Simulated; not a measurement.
# Rb2MoNaF6, r2SCAN +U: a self-consistent calculation at fixed positions

Program: an electronic-structure code (development build), plane waves with its own PAW datasets. The cell is strained, with displaced atoms. It was generated, and needn't be a real material.

## Input

Lengths are in Å, energies in eV and positions fractional. Keys for the starting density, mixing and convergence are left out.

```yaml
crystal:
  lattice:
    - [-0.084912, 4.433984, 4.371225]
    - [4.313798, -0.061237, 4.34755]
    - [4.29412, 4.39063, -0.041559]
  atoms:
    - { symbol: Rb, position: [0.248219, 0.23683, 0.27863] }
    - { symbol: Rb, position: [0.732162, 0.758703, 0.757937] }
    - { symbol: Mo, position: [0.994821, 0.001281, 0.002907] }
    - { symbol: Na, position: [0.473715, 0.491336, 0.534831] }
    - { symbol: F, position: [0.728984, 0.22247, 0.247868] }
    - { symbol: F, position: [0.222885, 0.754068, 0.222736] }
    - { symbol: F, position: [0.200107, 0.768301, 0.764102] }
    - { symbol: F, position: [0.737379, 0.254442, 0.768602] }
    - { symbol: F, position: [0.228352, 0.216883, 0.792501] }
    - { symbol: F, position: [0.78883, 0.754363, 0.229807] }
kpoints:
  mp_grid: { grid: [4, 4, 4], shift: [0.5, 0.5, 0.0] }
magnetization:
  spin_polarized: true
scf:
  occupations: { method: methfessel_paxton, width: 0.0331 }
hamiltonian:
  pseudopotentials: { kind: paw }
  xc: r2scan
  hubbard:
    projectors: all-electron-ortho-atomic
    sites:
      - { species: Mo, l: d, u_eff: 2.16 }
      - { species: F, l: p, u_eff: 0.0 }
    v: [{ species: [Mo, F], l: [d, p], v: 1.42, r_cut: 2.363 }]
basis:
  ecutwfc: 500
```

## Result

- Free energy: -17882.3656 eV per cell, -1788.2366 eV per atom (its zero depends on the PAW datasets)
- Energy extrapolated to zero smearing: -17882.3656 eV per cell
- Valence electrons: 83
- k-points at the start of the run: 32
- Spin: collinear
- Total spin moment of the cell: about -3.0 μB

Electrons near each atom are the smooth valence density's integral over a sphere (radii in Å: Rb 1.40, Mo 1.40, Na 1.40, F 0.96). The spheres may overlap, only waves up to 11 Å⁻¹ are summed, and the values aren't ionic charges. The spin moments are the program's own, from other spheres that don't overlap.

| Atom | Electrons | Spin moment, μB |
|---|---|---|
| Rb 1 | 7.45 | 0.00 |
| Rb 2 | 7.45 | 0.00 |
| Mo 3 | 12.92 | -1.56 |
| Na 4 | 8.36 | 0.00 |
| F 5 | 6.75 | -0.05 |
| F 6 | 6.76 | -0.05 |
| F 7 | 6.75 | -0.04 |
| F 8 | 6.73 | -0.03 |
| F 9 | 6.78 | -0.07 |
| F 10 | 6.76 | -0.05 |

Long-wave Fourier components of the smooth valence density, as its integral over the cell times exp(-iG·r), in electrons:

| h k l | d, Å | Re | Im |
|---|---|---|---|
| 1 0 0 | 5.127 | 6.77 | -0.71 |
| 0 1 0 | 5.089 | 7.38 | -0.33 |
| 0 0 1 | 5.060 | 7.51 | 1.46 |
| 1 1 1 | 4.996 | 8.86 | 0.64 |
| 1 0 1 | 4.442 | 18.6 | -0.77 |
| 1 1 0 | 4.380 | 18.4 | 4.97 |
| 0 1 1 | 4.345 | 18.4 | 0.08 |
| 1 -1 0 | 3.144 | 12.7 | -4.00 |
| 0 1 -1 | 3.126 | 12.5 | 2.67 |
| 2 1 1 | 3.112 | 12.1 | 4.63 |
| 1 0 -1 | 3.108 | 12.7 | 2.52 |
| 1 1 2 | 3.070 | 12.5 | -7.60 |
| 1 2 1 | 3.062 | 12.6 | -2.02 |
| 2 0 1 | 2.688 | 2.48 | -0.85 |

This state isn't known to be the ground state.
